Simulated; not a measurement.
# VZr2, a composed functional: a self-consistent calculation at fixed positions

Program: an electronic-structure code (development build), plane waves with its own PAW datasets. The system is an isolated atom, molecule or cluster in a periodic box.

## Input

Lengths are in Å, energies in eV and positions fractional. Keys for the starting density, mixing and convergence are left out.

```yaml
crystal:
  lattice:
    - [12.967752, 0.0, 0.0]
    - [0.0, 10.890886, 0.0]
    - [0.0, 0.0, 11.326846]
  atoms:
    - { symbol: V, position: [0.511786653, 0.568726338, 0.517425059] }
    - { symbol: Zr, position: [0.362202497, 0.513340623, 0.414674312] }
    - { symbol: Zr, position: [0.637797503, 0.431273662, 0.585325688] }
kpoints:
  mp_grid: { grid: [1, 1, 1], shift: [0.0, 0.0, 0.0] }
magnetization:
  spin_polarized: false
scf:
  occupations: { method: gaussian, width: 0.1328 }
  lower_state_search: "off"
hamiltonian:
  pseudopotentials: { kind: paw }
  xc: { exchange: { pbe: 0.47, b88: 0.53 }, correlation: lda }
basis:
  ecutwfc: 420
```

## Result

- Free energy: -11402.4287 eV per cell, -3800.8096 eV per atom (its zero depends on the PAW datasets)
- Energy extrapolated to zero smearing: -11402.3788 eV per cell
- Valence electrons: 37
- k-points at the start of the run: 1
- Spin: not polarised

Electrons near each atom are the smooth valence density's integral over a sphere (radii in Å: V 1.40, Zr 1.40). The spheres may overlap, only waves up to 11 Å⁻¹ are summed, and the values aren't ionic charges.

| Atom | Electrons |
|---|---|
| V 1 | 12.31 |
| Zr 2 | 10.00 |
| Zr 3 | 9.99 |

Long-wave Fourier components of the smooth valence density, as its integral over the cell times exp(-iG·r), in electrons:

| h k l | d, Å | Re | Im |
|---|---|---|---|
| 1 0 0 | 12.968 | -27.4 | 0.93 |
| 0 0 1 | 11.327 | -31.8 | 1.36 |
| 0 1 0 | 10.891 | -32.7 | 1.46 |
| 1 0 1 | 8.531 | 15.7 | -2.21 |
| 1 0 -1 | 8.531 | 32.4 | 0.43 |
| 1 1 0 | 8.340 | 28.0 | -2.84 |
| 1 -1 0 | 8.340 | 20.6 | 2.62 |
| 0 1 1 | 7.851 | 30.4 | -2.68 |
| 0 1 -1 | 7.851 | 26.0 | -1.25 |
| 1 1 1 | 6.716 | -18.0 | 5.30 |
| 1 1 -1 | 6.716 | -30.6 | 1.03 |
| 1 -1 1 | 6.716 | -9.84 | -3.10 |
| 1 -1 -1 | 6.716 | -27.1 | -2.37 |
| 2 0 0 | 6.484 | 8.51 | -1.69 |

This state isn't known to be the ground state.
